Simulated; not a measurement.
# Ba2Zr2F12, PBE: a self-consistent calculation at fixed positions

Program: an electronic-structure code (development build), plane waves with its own PAW datasets. The cell is disordered. It was generated, and needn't be a real material.

## Input

Lengths are in Å, energies in eV and positions fractional. Keys for the starting density, mixing and convergence are left out.

```yaml
crystal:
  lattice:
    - [7.889148, -0.645145, 2.522264]
    - [0.037446, 8.147883, 1.148739]
    - [-0.516573, -0.652981, 3.92982]
  atoms:
    - { symbol: Ba, position: [0.44759, 0.435564, 0.879294] }
    - { symbol: Ba, position: [0.464043, 0.92081, 0.867211] }
    - { symbol: Zr, position: [0.767247, 0.203536, 0.181685] }
    - { symbol: Zr, position: [0.026983, 0.959229, 0.505294] }
    - { symbol: F, position: [0.110325, 0.659896, 0.330007] }
    - { symbol: F, position: [0.241404, 0.189755, 0.271376] }
    - { symbol: F, position: [0.440574, 0.173168, 0.387728] }
    - { symbol: F, position: [0.79116, 0.892277, 0.022841] }
    - { symbol: F, position: [0.728605, 0.697202, 0.863005] }
    - { symbol: F, position: [0.892578, 0.665206, 0.502305] }
    - { symbol: F, position: [0.8024, 0.505184, 0.974892] }
    - { symbol: F, position: [0.110337, 0.164515, 0.959408] }
    - { symbol: F, position: [0.097636, 0.463416, 0.529016] }
    - { symbol: F, position: [0.274551, 0.673914, 0.568197] }
    - { symbol: F, position: [0.938508, 0.74047, 0.072793] }
    - { symbol: F, position: [0.128892, 0.577545, 0.90408] }
kpoints:
  mp_grid: { grid: [3, 3, 5], shift: [0.0, 0.5, 0.0] }
magnetization:
  spin_polarized: false
scf:
  occupations: { method: fermi_dirac }
  lower_state_search: "off"
hamiltonian:
  pseudopotentials: { kind: paw }
  xc: pbe
basis:
  ecutwfc: 420
```

## Result

- Free energy: -29945.4128 eV per cell, -1871.5883 eV per atom (its zero depends on the PAW datasets)
- Energy extrapolated to zero smearing: -29945.1955 eV per cell
- Valence electrons: 128
- k-points at the start of the run: 23
- Spin: not polarised

Electrons near each atom are the smooth valence density's integral over a sphere (radii in Å: Ba 1.40, Zr 1.40, F 0.96). The spheres may overlap, only waves up to 11 Å⁻¹ are summed, and the values aren't ionic charges.

| Atom | Electrons |
|---|---|
| Ba 1 | 7.28 |
| Ba 2 | 7.31 |
| Zr 3 | 9.62 |
| Zr 4 | 9.47 |
| F 5 | 6.56 |
| F 6 | 6.66 |
| F 7 | 6.65 |
| F 8 | 6.62 |
| F 9 | 6.61 |
| F 10 | 6.52 |
| F 11 | 6.57 |
| F 12 | 6.60 |
| F 13 | 6.52 |
| F 14 | 6.64 |
| F 15 | 6.60 |
| F 16 | 6.52 |

Long-wave Fourier components of the smooth valence density, as its integral over the cell times exp(-iG·r), in electrons:

| h k l | d, Å | Re | Im |
|---|---|---|---|
| 0 1 0 | 8.223 | -5.05 | 11.9 |
| 1 0 0 | 8.158 | 24.1 | -2.68 |
| 1 -1 0 | 5.868 | 2.45 | -12.7 |
| 1 1 0 | 5.718 | -14.4 | 20.1 |
| 0 2 0 | 4.112 | -7.91 | -24.4 |
| 2 0 0 | 4.079 | -5.65 | 1.51 |
| 0 0 1 | 3.945 | 9.15 | -3.63 |
| 1 0 1 | 3.844 | -3.70 | 15.0 |
| 1 -2 0 | 3.711 | 12.2 | 7.80 |
| 2 -1 0 | 3.692 | 11.9 | 3.59 |
| 1 2 0 | 3.634 | -9.61 | -13.7 |
| 2 1 0 | 3.617 | 2.31 | 6.21 |
| 0 1 -1 | 3.584 | 13.9 | 9.61 |
| 0 1 1 | 3.530 | -14.4 | -10.2 |

This state isn't known to be the ground state.
